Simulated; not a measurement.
# Pu2Si4, revPBE with spin-orbit coupling: a self-consistent calculation at fixed positions

Program: an electronic-structure code (development build), plane waves with its own PAW datasets. The cell is a known structure type with other elements put in, at an estimated volume. It was generated, and needn't be a real material.

## Input

Lengths are in Å, energies in eV and positions fractional. Keys for the starting density, mixing and convergence are left out.

```yaml
crystal:
  lattice:
    - [1.863639, 3.227912, 0.0]
    - [-1.863639, 3.227912, 0.0]
    - [0.0, 0.0, 9.611235]
  atoms:
    - { symbol: Pu, position: [0.3333, 0.3334, 0.25] }
    - { symbol: Pu, position: [0.6666, 0.6667, 0.75] }
    - { symbol: Si, position: [0.3333, 0.3334, 0.548] }
    - { symbol: Si, position: [0.6666, 0.6667, 0.048] }
    - { symbol: Si, position: [0.3333, 0.3334, 0.952] }
    - { symbol: Si, position: [0.6667, 0.6667, 0.452] }
kpoints:
  mp_grid: { grid: [6, 6, 2], shift: [0.0, 0.0, 0.0] }
magnetization:
  noncollinear: true
  spin_orbit: true
scf:
  occupations: { method: fermi_dirac }
hamiltonian:
  pseudopotentials: { kind: paw_fr }
  xc: revpbe
basis:
  ecutwfc: 420
```

## Result

- Free energy: -32919.7344 eV per cell, -5486.6224 eV per atom (its zero depends on the PAW datasets)
- Energy extrapolated to zero smearing: -32919.5044 eV per cell
- Valence electrons: 48
- k-points at the start of the run: 40
- Spin: spinor wavefunctions, with every site's spin moment under 0.01 μB

Electrons near each atom are the smooth valence density's integral over a sphere (radii in Å: Pu 1.40, Si 1.40). The spheres may overlap, only waves up to 11 Å⁻¹ are summed, and the values aren't ionic charges.

| Atom | Electrons |
|---|---|
| Pu 1 | 13.32 |
| Pu 2 | 13.32 |
| Si 3 | 3.77 |
| Si 4 | 3.77 |
| Si 5 | 3.77 |
| Si 6 | 3.77 |

Long-wave Fourier components of the smooth valence density, as the integral over the cell of the density times exp(-iG·r), in electrons:

| h k l | d, Å | Re | Im |
|---|---|---|---|
| 0 0 2 | 4.806 | -14.8 | 0.00 |
| 0 1 0 | 3.228 | -10.9 | 0.00 |
| 1 0 0 | 3.228 | -10.9 | 0.00 |
| 1 1 0 | 3.228 | -10.9 | 0.00 |
| 0 1 1 | 3.060 | -11.9 | 0.00 |
| 0 1 -1 | 3.060 | 11.9 | 0.00 |
| 1 0 1 | 3.060 | -11.9 | 0.00 |
| 1 0 -1 | 3.060 | 11.9 | 0.00 |
| 1 1 1 | 3.060 | 11.9 | 0.00 |
| 1 1 -1 | 3.060 | -11.9 | 0.00 |
| 0 1 2 | 2.680 | 5.08 | 0.00 |
| 0 1 -2 | 2.680 | 5.08 | 0.00 |
| 1 0 2 | 2.680 | 5.08 | 0.00 |
| 1 0 -2 | 2.680 | 5.08 | 0.00 |

This state isn't known to be the ground state. An open f shell has many self-consistent states, and a run often ends in a higher one.
